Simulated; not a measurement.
# ClBiO, BLYP: a self-consistent calculation at fixed positions

Program: an electronic-structure code (development build), plane waves with its own PAW datasets. The system is an isolated atom, molecule or cluster in a periodic box.

## Input

Lengths are in Å, energies in eV and positions fractional. Keys for the starting density, mixing and convergence are left out.

```yaml
crystal:
  lattice:
    - [13.910383, 0.0, 0.0]
    - [0.0, 13.908095, 0.0]
    - [0.0, 0.0, 12.795368]
  atoms:
    - { symbol: Cl, position: [0.401207543, 0.59872646, 0.43616962] }
    - { symbol: Bi, position: [0.598792457, 0.537638848, 0.56383038] }
    - { symbol: O, position: [0.535237703, 0.40127354, 0.509966445] }
kpoints:
  mp_grid: { grid: [1, 1, 1], shift: [0.0, 0.0, 0.0] }
magnetization:
  spin_polarized: false
scf:
  occupations: { method: fermi_dirac }
  lower_state_search: "off"
hamiltonian:
  pseudopotentials: { kind: paw }
  xc: blyp
basis:
  ecutwfc: 420
```

## Result

- Free energy: -14075.9252 eV per cell, -4691.9751 eV per atom (its zero depends on the PAW datasets)
- Energy extrapolated to zero smearing: -14075.8848 eV per cell
- Valence electrons: 28
- k-points at the start of the run: 1
- Spin: not polarised

Electrons near each atom are the smooth valence density's integral over a sphere (radii in Å: Cl 1.28, Bi 1.40, O 0.95). The spheres may overlap, only waves up to 11 Å⁻¹ are summed, and the values aren't ionic charges.

| Atom | Electrons |
|---|---|
| Cl 1 | 5.98 |
| Bi 2 | 12.53 |
| O 3 | 5.29 |

Long-wave Fourier components of the smooth valence density, as its integral over the cell times exp(-iG·r), in electrons:

| h k l | d, Å | Re | Im |
|---|---|---|---|
| 1 0 0 | 13.910 | -23.1 | 5.26 |
| 0 1 0 | 13.908 | -24.2 | 3.71 |
| 0 0 1 | 12.795 | -25.4 | 2.99 |
| 1 1 0 | 9.835 | 21.3 | -7.71 |
| 1 -1 0 | 9.835 | 18.7 | -3.10 |
| 1 0 1 | 9.417 | 16.4 | -7.23 |
| 1 0 -1 | 9.417 | 25.6 | -2.39 |
| 0 1 1 | 9.416 | 22.5 | -6.14 |
| 0 1 -1 | 9.416 | 21.4 | 0.24 |
| 1 1 1 | 7.798 | -15.7 | 7.71 |
| 1 1 -1 | 7.798 | -23.0 | 5.56 |
| 1 -1 1 | 7.798 | -12.3 | 7.25 |
| 1 -1 -1 | 7.798 | -21.5 | -0.87 |
| 2 0 0 | 6.955 | 11.5 | -8.39 |

This state isn't known to be the ground state.
